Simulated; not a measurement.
# Ba2Y2Ag2Te6, PBE: a self-consistent calculation at fixed positions

Program: an electronic-structure code (development build), plane waves with its own PAW datasets. The cell is strained, with displaced atoms. It was generated, and needn't be a real material.

## Input

Lengths are in Å, energies in eV and positions fractional. Keys for the starting density, mixing and convergence are left out.

```yaml
crystal:
  lattice:
    - [4.502255, 0.072242, -0.191257]
    - [2.131275, -7.150062, -0.138422]
    - [0.48424, -0.065308, -11.276652]
  atoms:
    - { symbol: Ba, position: [0.775031, 0.495885, 0.736813] }
    - { symbol: Ba, position: [0.234146, 0.505227, 0.250986] }
    - { symbol: "Y", position: [0.981147, 0.010466, 0.003774] }
    - { symbol: "Y", position: [0.015411, 0.005234, 0.513218] }
    - { symbol: Ag, position: [0.448902, 0.069085, 0.747501] }
    - { symbol: Ag, position: [0.545861, 0.936711, 0.245567] }
    - { symbol: Te, position: [0.365292, 0.29151, 0.955571] }
    - { symbol: Te, position: [0.625381, 0.727624, 0.454546] }
    - { symbol: Te, position: [0.663804, 0.698867, 0.04715] }
    - { symbol: Te, position: [0.365018, 0.287705, 0.540022] }
    - { symbol: Te, position: [0.06174, 0.843391, 0.757282] }
    - { symbol: Te, position: [0.93507, 0.167372, 0.246983] }
kpoints:
  mp_grid: { grid: [4, 3, 2], shift: [0.5, 0.5, 0.0] }
magnetization:
  spin_polarized: false
scf:
  occupations: { method: fermi_dirac }
  lower_state_search: "off"
hamiltonian:
  pseudopotentials: { kind: paw }
  xc: pbe
basis:
  ecutwfc: 420
```

## Result

- Free energy: -76671.7899 eV per cell, -6389.3158 eV per atom (its zero depends on the PAW datasets)
- Energy extrapolated to zero smearing: -76671.7891 eV per cell
- Valence electrons: 176
- k-points at the start of the run: 12
- Spin: not polarised

Electrons near each atom are the smooth valence density's integral over a sphere (radii in Å: Ba 1.40, Y 1.40, Ag 1.40, Te 1.40). The spheres may overlap, only waves up to 11 Å⁻¹ are summed, and the values aren't ionic charges.

| Atom | Electrons |
|---|---|
| Ba 1 | 7.37 |
| Ba 2 | 7.38 |
| Y 3 | 8.80 |
| Y 4 | 8.82 |
| Ag 5 | 18.10 |
| Ag 6 | 18.10 |
| Te 7 | 14.20 |
| Te 8 | 14.23 |
| Te 9 | 14.18 |
| Te 10 | 14.24 |
| Te 11 | 14.30 |
| Te 12 | 14.28 |

Long-wave Fourier components of the smooth valence density, as its integral over the cell times exp(-iG·r), in electrons:

| h k l | d, Å | Re | Im |
|---|---|---|---|
| 0 0 1 | 11.245 | 0.30 | -0.22 |
| 0 1 0 | 7.183 | 36.2 | -1.93 |
| 0 1 1 | 6.092 | 4.12 | 1.02 |
| 0 1 -1 | 6.016 | -6.67 | -1.22 |
| 0 0 2 | 5.623 | -11.4 | -3.22 |
| 0 1 2 | 4.457 | -25.9 | -0.96 |
| 0 1 -2 | 4.398 | -24.3 | 0.23 |
| 1 0 0 | 4.325 | -22.1 | 0.68 |
| 1 1 0 | 4.244 | -26.4 | 0.21 |
| 1 0 1 | 4.147 | 20.5 | 3.90 |
| 1 1 1 | 4.087 | -16.5 | 3.50 |
| 1 0 -1 | 3.935 | -15.0 | 1.93 |
| 1 1 -1 | 3.863 | 17.0 | 1.13 |
| 0 0 3 | 3.748 | -2.20 | 0.23 |

This state isn't known to be the ground state.
